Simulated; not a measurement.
# Li4In2Zr, a composed functional: a self-consistent calculation at fixed positions

Program: an electronic-structure code (development build), plane waves with its own PAW datasets. The cell is a known structure type with other elements put in, then strained and with its atoms displaced. It was generated, and needn't be a real material.

## Input

Lengths are in Å, energies in eV and positions fractional. Keys for the starting density, mixing and convergence are left out.

```yaml
crystal:
  lattice:
    - [5.051135, 0.000587, 0.048261]
    - [-2.52506, 4.35802, -0.023539]
    - [-2.463445, 1.453354, 6.406394]
  atoms:
    - { symbol: Li, position: [0.742472, 0.163134, 0.366906] }
    - { symbol: Li, position: [0.248906, 0.806297, 0.640178] }
    - { symbol: Li, position: [0.894503, 0.060549, 0.776355] }
    - { symbol: Li, position: [0.090317, 0.918685, 0.2086] }
    - { symbol: In, position: [0.632332, 0.324938, 0.888509] }
    - { symbol: In, position: [0.361286, 0.627441, 0.11474] }
    - { symbol: Zr, position: [0.524736, 0.47881, 0.488098] }
kpoints:
  mp_grid: { grid: [4, 4, 3], shift: [0.0, 0.5, 0.5] }
magnetization:
  spin_polarized: false
scf:
  occupations: { method: fermi_dirac, width: 0.0208 }
  lower_state_search: "off"
hamiltonian:
  pseudopotentials: { kind: paw }
  xc: { exchange: { rpbe: 0.36, b88: 0.64 }, correlation: lyp }
basis:
  ecutwfc: 420
```

## Result

- Free energy: -16232.1379 eV per cell, -2318.8768 eV per atom (its zero depends on the PAW datasets)
- Energy extrapolated to zero smearing: -16232.1360 eV per cell
- Valence electrons: 50
- k-points at the start of the run: 24
- Spin: not polarised

Electrons near each atom are the smooth valence density's integral over a sphere (radii in Å: Li 1.40, In 1.40, Zr 1.40). The spheres may overlap, only waves up to 11 Å⁻¹ are summed, and the values aren't ionic charges.

| Atom | Electrons |
|---|---|
| Li 1 | 2.71 |
| Li 2 | 2.67 |
| Li 3 | 2.62 |
| Li 4 | 2.60 |
| In 5 | 11.60 |
| In 6 | 11.70 |
| Zr 7 | 10.21 |

Long-wave Fourier components of the smooth valence density, as its integral over the cell times exp(-iG·r), in electrons:

| h k l | d, Å | Re | Im |
|---|---|---|---|
| 0 0 1 | 6.429 | 4.71 | -0.81 |
| 1 0 0 | 4.278 | -17.4 | 1.18 |
| 0 1 0 | 4.251 | -13.3 | -2.33 |
| 1 -1 -1 | 4.247 | -17.7 | 4.45 |
| 1 -1 0 | 4.005 | 1.36 | -1.42 |
| 0 1 1 | 3.972 | 7.69 | 1.84 |
| 1 0 -1 | 3.956 | 7.36 | -1.92 |
| 1 0 1 | 3.266 | -8.28 | -0.81 |
| 0 1 -1 | 3.233 | -8.63 | -1.97 |
| 0 0 2 | 3.215 | 4.36 | 0.56 |
| 1 -1 -2 | 3.212 | -8.49 | -0.96 |
| 1 -1 1 | 2.916 | 1.85 | -0.18 |
| 0 1 2 | 2.889 | 5.72 | -0.43 |
| 1 0 -2 | 2.868 | 5.82 | 2.38 |

This state isn't known to be the ground state.
